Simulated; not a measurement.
# Nb4B8Co4, r2SCAN: a self-consistent calculation at fixed positions

Program: an electronic-structure code (development build), plane waves with its own PAW datasets. The cell is a slab in vacuum. It was generated, and needn't be a real material.

## Input

Lengths are in Å, energies in eV and positions fractional. Keys for the starting density, mixing and convergence are left out.

```yaml
crystal:
  lattice:
    - [8.306709, 0.0, 0.0]
    - [-0.027237, -3.193086, 0.0]
    - [0.0, 0.0, 15.3234]
  atoms:
    - { symbol: Nb, position: [0.120275, 0.28156, 0.269807] }
    - { symbol: Nb, position: [0.614631, 0.765005, 0.358398] }
    - { symbol: Nb, position: [0.365235, 0.259609, 0.078282] }
    - { symbol: Nb, position: [0.867995, 0.773399, 0.169556] }
    - { symbol: B, position: [0.794268, 0.262424, 0.281226] }
    - { symbol: B, position: [0.29152, 0.756788, 0.344958] }
    - { symbol: B, position: [0.685315, 0.255045, 0.095076] }
    - { symbol: B, position: [0.18631, 0.76589, 0.154794] }
    - { symbol: B, position: [0.391855, 0.243412, 0.313726] }
    - { symbol: B, position: [0.892234, 0.771874, 0.31664] }
    - { symbol: B, position: [0.089228, 0.259415, 0.119561] }
    - { symbol: B, position: [0.58951, 0.751469, 0.126161] }
    - { symbol: Co, position: [0.612924, 0.24897, 0.215585] }
    - { symbol: Co, position: [0.118776, 0.755521, 0.026284] }
    - { symbol: Co, position: [0.886691, 0.264303, 0.029152] }
    - { symbol: Co, position: [0.374068, 0.769933, 0.22021] }
kpoints:
  mp_grid: { grid: [2, 6, 1], shift: [0.0, 0.0, 0.0] }
magnetization:
  spin_polarized: false
scf:
  occupations: { method: fermi_dirac }
  lower_state_search: "off"
hamiltonian:
  pseudopotentials: { kind: paw }
  xc: r2scan
basis:
  ecutwfc: 500
```

## Result

- Free energy: -40028.6824 eV per cell, -2501.7926 eV per atom (its zero depends on the PAW datasets)
- Energy extrapolated to zero smearing: -40028.4541 eV per cell
- Valence electrons: 144
- k-points at the start of the run: 8
- Spin: not polarised

Electrons near each atom are the smooth valence density's integral over a sphere (radii in Å: Nb 1.40, B 1.15, Co 1.39). The spheres may overlap, only waves up to 11 Å⁻¹ are summed, and the values aren't ionic charges.

| Atom | Electrons |
|---|---|
| Nb 1 | 11.47 |
| Nb 2 | 11.21 |
| Nb 3 | 11.26 |
| Nb 4 | 11.57 |
| B 5 | 3.31 |
| B 6 | 2.84 |
| B 7 | 3.19 |
| B 8 | 3.40 |
| B 9 | 3.03 |
| B 10 | 2.89 |
| B 11 | 3.18 |
| B 12 | 3.06 |
| Co 13 | 17.76 |
| Co 14 | 16.89 |
| Co 15 | 16.77 |
| Co 16 | 17.64 |

Long-wave Fourier components of the smooth valence density, as the integral over the cell of the density times exp(-iG·r), in electrons:

| h k l | d, Å | Re | Im |
|---|---|---|---|
| 0 0 1 | 15.323 | 51.2 | -96.7 |
| 1 0 0 | 8.306 | 0.52 | -1.96 |
| 0 0 2 | 7.662 | -19.8 | -31.9 |
| 1 0 1 | 7.303 | 20.5 | 7.78 |
| 1 0 -1 | 7.303 | 19.9 | -19.7 |
| 1 0 2 | 5.632 | 25.0 | -7.50 |
| 1 0 -2 | 5.632 | 31.6 | 3.12 |
| 0 0 3 | 5.108 | 14.5 | 1.89 |
| 1 0 3 | 4.351 | 21.8 | -16.1 |
| 1 0 -3 | 4.351 | 17.5 | 7.23 |
| 2 0 0 | 4.153 | 1.23 | -0.44 |
| 2 0 1 | 4.009 | -0.60 | 11.2 |
| 2 0 -1 | 4.009 | 3.86 | 10.5 |
| 0 0 4 | 3.831 | 26.6 | -12.3 |

This state isn't known to be the ground state. Spin polarisation was switched off, and a magnetic state may lie much lower.
